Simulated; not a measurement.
# Bi2Au2K2, PBE: a self-consistent calculation at fixed positions

Program: an electronic-structure code (development build), plane waves with its own PAW datasets. The cell is a known structure type with other elements put in, at an estimated volume. It was generated, and needn't be a real material.

## Input

Lengths are in Å, energies in eV and positions fractional. Keys for the starting density, mixing and convergence are left out.

```yaml
crystal:
  lattice:
    - [2.447979, 4.240023, 0.0]
    - [-2.447979, 4.240023, 0.0]
    - [0.0, 0.0, 9.259833]
  atoms:
    - { symbol: Bi, position: [0.3333, 0.3334, 0.75] }
    - { symbol: Bi, position: [0.6666, 0.6667, 0.25] }
    - { symbol: Au, position: [0.0, 0.0, 0.0] }
    - { symbol: Au, position: [0.0, 0.0, 0.5] }
    - { symbol: K, position: [0.3333, 0.3334, 0.25] }
    - { symbol: K, position: [0.6666, 0.6667, 0.75] }
kpoints:
  mp_grid: { grid: [4, 4, 2], shift: [0.0, 0.0, 0.0] }
magnetization:
  spin_polarized: false
scf:
  occupations: { method: fermi_dirac, width: 0.0258 }
  lower_state_search: "off"
hamiltonian:
  pseudopotentials: { kind: paw }
  xc: pbe
basis:
  ecutwfc: 420
```

## Result

- Free energy: -54162.5832 eV per cell, -9027.0972 eV per atom (its zero depends on the PAW datasets)
- Energy extrapolated to zero smearing: -54162.5716 eV per cell
- Valence electrons: 86
- k-points at the start of the run: 14
- Spin: not polarised

Electrons near each atom are the smooth valence density's integral over a sphere (radii in Å: Bi 1.40, Au 1.40, K 1.40). The spheres may overlap, only waves up to 11 Å⁻¹ are summed, and the values aren't ionic charges.

| Atom | Electrons |
|---|---|
| Bi 1 | 12.80 |
| Bi 2 | 12.80 |
| Au 3 | 17.60 |
| Au 4 | 17.60 |
| K 5 | 8.03 |
| K 6 | 8.03 |

Long-wave Fourier components of the smooth valence density, as its integral over the cell times exp(-iG·r), in electrons:

| h k l | d, Å | Re | Im |
|---|---|---|---|
| 0 0 2 | 4.630 | -4.87 | 0.00 |
| 0 1 0 | 4.240 | 12.7 | 0.01 |
| 1 0 0 | 4.240 | 12.7 | -0.01 |
| 1 1 0 | 4.240 | 12.7 | 0.00 |
| 0 1 1 | 3.855 | 6.60 | 0.00 |
| 0 1 -1 | 3.855 | -6.60 | 0.00 |
| 1 0 1 | 3.855 | 6.60 | 0.00 |
| 1 0 -1 | 3.855 | -6.60 | 0.00 |
| 1 1 1 | 3.855 | -6.60 | 0.00 |
| 1 1 -1 | 3.855 | 6.60 | 0.00 |
| 0 1 2 | 3.127 | 37.6 | 0.00 |
| 0 1 -2 | 3.127 | 37.6 | 0.00 |
| 1 0 2 | 3.127 | 37.6 | 0.00 |
| 1 0 -2 | 3.127 | 37.6 | 0.00 |

This state isn't known to be the ground state.
